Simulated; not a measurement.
# SrGe3Cd, r2SCAN: a self-consistent calculation at fixed positions

Program: an electronic-structure code (development build), plane waves with its own PAW datasets. The cell is a known structure type with other elements put in, then strained and with its atoms displaced. It was generated, and needn't be a real material.

## Input

Lengths are in Å, energies in eV and positions fractional. Keys for the starting density, mixing and convergence are left out.

```yaml
crystal:
  lattice:
    - [0.004244, 4.542542, 0.001198]
    - [4.543687, 0.004244, -0.004388]
    - [2.279875, 2.271781, -6.115185]
  atoms:
    - { symbol: Sr, position: [0.945041, 0.987492, 0.046885] }
    - { symbol: Ge, position: [0.621212, 0.61797, 0.76126] }
    - { symbol: Ge, position: [0.385894, 0.389789, 0.228887] }
    - { symbol: Ge, position: [0.800095, 0.278425, 0.467447] }
    - { symbol: Cd, position: [0.214407, 0.740505, 0.496108] }
kpoints:
  mp_grid: { grid: [4, 4, 3], shift: [0.0, 0.5, 0.5] }
magnetization:
  spin_polarized: false
scf:
  occupations: { method: cold, width: 0.0516 }
  lower_state_search: "off"
hamiltonian:
  pseudopotentials: { kind: paw }
  xc: r2scan
basis:
  ecutwfc: 500
```

## Result

- Free energy: -24732.7309 eV per cell, -4946.5462 eV per atom (its zero depends on the PAW datasets)
- Energy extrapolated to zero smearing: -24732.7310 eV per cell
- Valence electrons: 72
- k-points at the start of the run: 24
- Spin: not polarised

Electrons near each atom are the smooth valence density's integral over a sphere (radii in Å: Sr 1.40, Ge 1.40, Cd 1.40). The spheres may overlap, only waves up to 11 Å⁻¹ are summed, and the values aren't ionic charges.

| Atom | Electrons |
|---|---|
| Sr 1 | 7.96 |
| Ge 2 | 12.74 |
| Ge 3 | 12.88 |
| Ge 4 | 12.77 |
| Cd 5 | 18.76 |

Long-wave Fourier components of the smooth valence density, as its integral over the cell times exp(-iG·r), in electrons:

| h k l | d, Å | Re | Im |
|---|---|---|---|
| 0 0 1 | 6.114 | -20.2 | -5.21 |
| 0 1 1 | 4.262 | -9.46 | -6.21 |
| 1 0 0 | 4.259 | -3.87 | -2.39 |
| 1 0 1 | 4.257 | -15.9 | 4.54 |
| 0 1 0 | 4.256 | -13.9 | 5.86 |
| 1 1 1 | 3.216 | 1.91 | -1.09 |
| 1 -1 0 | 3.209 | 0.98 | 0.41 |
| 0 0 2 | 3.057 | 7.24 | 0.67 |
| 0 1 2 | 3.037 | 16.6 | 2.13 |
| 1 0 -1 | 3.034 | 7.79 | 6.98 |
| 1 0 2 | 3.033 | 18.7 | -4.00 |
| 0 1 -1 | 3.031 | 19.7 | -3.41 |
| 1 1 2 | 2.847 | 27.5 | 2.75 |
| 1 1 0 | 2.845 | 26.8 | 0.87 |

This state isn't known to be the ground state.
